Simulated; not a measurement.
# Ru2Ge2Nd, PBE +U: a self-consistent calculation at fixed positions

Program: an electronic-structure code (development build), plane waves with its own PAW datasets. The cell matches entry 1540157 of the Crystallography Open Database, at 1.013 times its volume per atom.

## Input

Lengths are in Å, energies in eV and positions fractional. Keys for the starting density, mixing and convergence are left out.

```yaml
crystal:
  lattice:
    - [-2.14150485, 2.14150485, 4.98010368]
    - [2.14150485, -2.14150485, 4.98010368]
    - [2.14150485, 2.14150485, -4.98010368]
  atoms:
    - { symbol: Ru, position: [0.75, 0.25, 0.5] }
    - { symbol: Ru, position: [0.25, 0.75, 0.5] }
    - { symbol: Ge, position: [0.38, 0.38, 0.0] }
    - { symbol: Ge, position: [0.62, 0.62, 0.0] }
    - { symbol: Nd, position: [0.0, 0.0, 0.0] }
kpoints:
  mp_grid: { grid: [5, 5, 6], shift: [0.5, 0.5, 0.5] }
magnetization:
  spin_polarized: true
scf:
  occupations: { method: fermi_dirac }
hamiltonian:
  pseudopotentials: { kind: paw }
  xc: pbe
  hubbard:
    projectors: atomic
    sites: [{ species: Nd, l: f, u: 4.06, j: 0.52 }]
basis:
  ecutwfc: 420
```

## Result

- Free energy: -27681.3232 eV per cell, -5536.2646 eV per atom (its zero depends on the PAW datasets)
- Energy extrapolated to zero smearing: -27681.2674 eV per cell
- Valence electrons: 74
- k-points at the start of the run: 75 (the crystal's symmetry wasn't imposed)
- Spin: collinear
- Total spin moment of the cell: about 3.1 μB

Electrons near each atom are the smooth valence density's integral over a sphere (radii in Å: Ru 1.40, Ge 1.40, Nd 1.40). The spheres may overlap, only waves up to 11 Å⁻¹ are summed, and the values aren't ionic charges. The spin moments are the program's own, from other spheres that don't overlap.

| Atom | Electrons | Spin moment, μB |
|---|---|---|
| Ru 1 | 15.27 | -0.02 |
| Ru 2 | 15.27 | -0.02 |
| Ge 3 | 13.41 | 0.00 |
| Ge 4 | 13.41 | 0.00 |
| Nd 5 | 11.40 | 3.04 |

Eigenvalues of the Hubbard occupation matrices (spin up; spin down):

- Nd 5 4f: 0.01 0.02 0.02 0.02 1.00 1.00 1.00; 0.01 0.01 0.01 0.01 0.01 0.01 0.02

Long-wave Fourier components of the smooth valence density, as its integral over the cell times exp(-iG·r), in electrons:

| h k l | d, Å | Re | Im |
|---|---|---|---|
| 1 1 -1 | 4.980 | -14.8 | 0.00 |
| 0 1 0 | 3.935 | -7.48 | 0.00 |
| 0 1 -1 | 3.935 | -7.49 | 0.00 |
| 1 0 0 | 3.935 | -7.49 | 0.00 |
| 1 0 -1 | 3.935 | -7.48 | 0.00 |
| 0 0 1 | 3.029 | 6.49 | 0.00 |
| 1 -1 0 | 3.029 | 6.49 | 0.00 |
| 1 2 -1 | 2.624 | 16.7 | 0.00 |
| 1 2 -2 | 2.624 | 16.7 | 0.00 |
| 2 1 -2 | 2.624 | 16.7 | 0.00 |
| 2 1 -1 | 2.624 | 16.7 | 0.00 |
| 0 2 -1 | 2.588 | 22.9 | 0.00 |
| 1 1 0 | 2.588 | 22.9 | 0.00 |
| 1 1 -2 | 2.588 | 22.9 | 0.00 |

This state isn't known to be the ground state. An open f shell has many self-consistent states, and a run often ends in a higher one.
